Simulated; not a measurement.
# Ti2Cl2O2, a composed functional: a self-consistent calculation at fixed positions

Program: an electronic-structure code (development build), plane waves with its own PAW datasets. The cell is strained, with displaced atoms. It was generated, and needn't be a real material.

## Input

Lengths are in Å, energies in eV and positions fractional. Keys for the starting density, mixing and convergence are left out.

```yaml
crystal:
  lattice:
    - [3.748626, 0.009987, -0.102855]
    - [0.008906, 3.466022, 0.01667]
    - [-0.217923, 0.039604, 8.371758]
  atoms:
    - { symbol: Ti, position: [0.003913, 0.498594, 0.118968], spin: 1.0 }
    - { symbol: Ti, position: [0.490528, 0.001153, 0.877711], spin: -1.0 }
    - { symbol: Cl, position: [0.015518, 0.003792, 0.319937] }
    - { symbol: Cl, position: [0.498315, 0.503702, 0.673639] }
    - { symbol: O, position: [0.999825, 0.999829, 0.930292] }
    - { symbol: O, position: [0.502474, 0.496743, 0.062825] }
kpoints:
  mp_grid: { grid: [5, 5, 2], shift: [0, 0, 0] }
magnetization:
  spin_polarized: true
scf:
  occupations: { method: fermi_dirac }
hamiltonian:
  pseudopotentials: { kind: paw }
  xc: { preset: r2scan0, exx: 0.266 }
basis:
  ecutwfc: 500
```

## Result

- Free energy: -8320.3356 eV per cell, -1386.7226 eV per atom (its zero depends on the PAW datasets)
- Energy extrapolated to zero smearing: -8320.3356 eV per cell
- Valence electrons: 50
- k-points at the start of the run: 26
- Spin: collinear
- Total spin moment of the cell: about 0.0 μB

Electrons near each atom are the smooth valence density's integral over a sphere (radii in Å: Ti 1.40, Cl 1.28, O 0.95). The spheres may overlap, only waves up to 11 Å⁻¹ are summed, and the values aren't ionic charges. The spin moments are the program's own, from other spheres that don't overlap.

| Atom | Electrons | Spin moment, μB |
|---|---|---|
| Ti 1 | 11.17 | 0.69 |
| Ti 2 | 11.18 | -0.69 |
| Cl 3 | 6.29 | 0.01 |
| Cl 4 | 6.28 | -0.01 |
| O 5 | 5.82 | 0.04 |
| O 6 | 5.82 | -0.04 |

Long-wave Fourier components of the smooth valence density, as its integral over the cell times exp(-iG·r), in electrons:

| h k l | d, Å | Re | Im |
|---|---|---|---|
| 0 0 1 | 8.362 | 20.8 | 0.29 |
| 0 0 2 | 4.181 | 2.02 | 0.07 |
| 1 0 0 | 3.745 | -0.01 | -1.08 |
| 1 0 -1 | 3.488 | 0.31 | 14.3 |
| 0 1 0 | 3.466 | 0.00 | -0.23 |
| 1 0 1 | 3.351 | 0.09 | -14.2 |
| 0 1 1 | 3.213 | -0.26 | 6.98 |
| 0 1 -1 | 3.191 | 0.17 | -7.32 |
| 1 0 -2 | 2.867 | -0.69 | 2.48 |
| 0 0 3 | 2.787 | 0.13 | 0.28 |
| 1 0 2 | 2.718 | 0.29 | -2.12 |
| 0 1 2 | 2.681 | -0.69 | 23.8 |
| 0 1 -2 | 2.656 | -0.75 | -23.6 |
| 1 1 0 | 2.551 | 0.80 | -0.56 |

This state isn't known to be the ground state. A hybrid can settle in a wrong state on a partly filled d or f shell, so these values are doubtful.
